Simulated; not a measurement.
# Ba2YCu3O7, a composed functional +U: a self-consistent calculation at fixed positions

Program: an electronic-structure code (development build), plane waves with its own PAW datasets. The cell is a slab in vacuum. It was generated, and needn't be a real material.

## Input

Lengths are in Å, energies in eV and positions fractional. Keys for the starting density, mixing and convergence are left out.

```yaml
crystal:
  lattice:
    - [11.573783, 0.0, 0.0]
    - [0.190145, -3.770082, 0.0]
    - [0.0, 0.0, 19.04347096]
  atoms:
    - { symbol: Ba, position: [0.182024, 0.516569, 0.4463472] }
    - { symbol: Ba, position: [0.823989, 0.493371, 0.44664994] }
    - { symbol: "Y", position: [0.500939, 0.513711, 0.44760781] }
    - { symbol: Cu, position: [0.008728, 0.042943, 0.5536528], spin: 1.0 }
    - { symbol: Cu, position: [0.356368, 0.013919, 0.55134141], spin: 1.0 }
    - { symbol: Cu, position: [0.638598, 0.028463, 0.55058937], spin: 1.0 }
    - { symbol: O, position: [0.166303, 0.031304, 0.5503467] }
    - { symbol: O, position: [0.828185, 0.033686, 0.55040356] }
    - { symbol: O, position: [0.382894, 0.978664, 0.44886602] }
    - { symbol: O, position: [0.627696, 0.992564, 0.45280082] }
    - { symbol: O, position: [0.383992, 0.520688, 0.55218796] }
    - { symbol: O, position: [0.62437, 0.511252, 0.55169461] }
    - { symbol: O, position: [0.015971, 0.48595, 0.55235615] }
kpoints:
  mp_grid: { grid: [2, 5, 1], shift: [0.5, 0.0, 0.0] }
magnetization:
  spin_polarized: true
scf:
  occupations: { method: methfessel_paxton, width: 0.0153 }
  lower_state_search: "off"
hamiltonian:
  pseudopotentials: { kind: paw }
  xc:
    exchange: { pbe: { weight: 1.0, kappa: 0.483, mu: 0.2526 } }
    correlation: { pbe: 1.0 }
  hubbard:
    projectors: all-electron-ortho-atomic
    sites:
      - { l: d, u_eff: 3.81, site: 3 }
      - { l: d, u_eff: 3.81, site: 4 }
      - { l: d, u_eff: 3.81, site: 5 }
efield:
  axis: 3
  dipole_correction: true
  amplitude: -0.011
basis:
  ecutwfc: 420
```

## Result

- Free energy: -39650.9723 eV per cell, -3050.0748 eV per atom (its zero depends on the PAW datasets)
- Energy extrapolated to zero smearing: -39650.9723 eV per cell
- Valence electrons: 130
- k-points at the start of the run: 5
- Spin: collinear
- Total spin moment of the cell: about 2.0 μB

Electrons near each atom are the smooth valence density's integral over a sphere (radii in Å: Ba 1.40, Y 1.40, Cu 1.40, O 0.95). The spheres may overlap, only waves up to 11 Å⁻¹ are summed, and the values aren't ionic charges. The spin moments are the program's own, from other spheres that don't overlap.

| Atom | Electrons | Spin moment, μB |
|---|---|---|
| Ba 1 | 7.34 | 0.00 |
| Ba 2 | 7.35 | 0.00 |
| Y 3 | 8.95 | 0.00 |
| Cu 4 | 19.54 | 0.04 |
| Cu 5 | 18.85 | 0.45 |
| Cu 6 | 19.10 | 0.27 |
| O 7 | 5.52 | 0.15 |
| O 8 | 5.45 | 0.11 |
| O 9 | 5.63 | 0.09 |
| O 10 | 5.62 | 0.06 |
| O 11 | 5.57 | 0.18 |
| O 12 | 5.58 | 0.08 |
| O 13 | 5.60 | 0.19 |

Long-wave Fourier components of the smooth valence density, as its integral over the cell times exp(-iG·r), in electrons:

| h k l | d, Å | Re | Im |
|---|---|---|---|
| 0 0 1 | 19.044 | -122 | 14.4 |
| 1 0 0 | 11.559 | -12.8 | -1.44 |
| 1 0 1 | 9.881 | 12.8 | 4.35 |
| 1 0 -1 | 9.881 | 11.7 | -1.79 |
| 0 0 2 | 9.522 | 98.5 | -27.6 |
| 1 0 2 | 7.349 | -11.7 | -6.62 |
| 1 0 -2 | 7.349 | -9.60 | 4.91 |
| 0 0 3 | 6.348 | -65.8 | 38.1 |
| 2 0 0 | 5.779 | 10.4 | -3.19 |
| 1 0 3 | 5.564 | 9.35 | 7.90 |
| 1 0 -3 | 5.564 | 6.58 | -7.38 |
| 2 0 1 | 5.530 | -8.54 | 6.70 |
| 2 0 -1 | 5.530 | -11.0 | -0.56 |
| 2 0 2 | 4.941 | 5.74 | -9.33 |

This state isn't known to be the ground state.
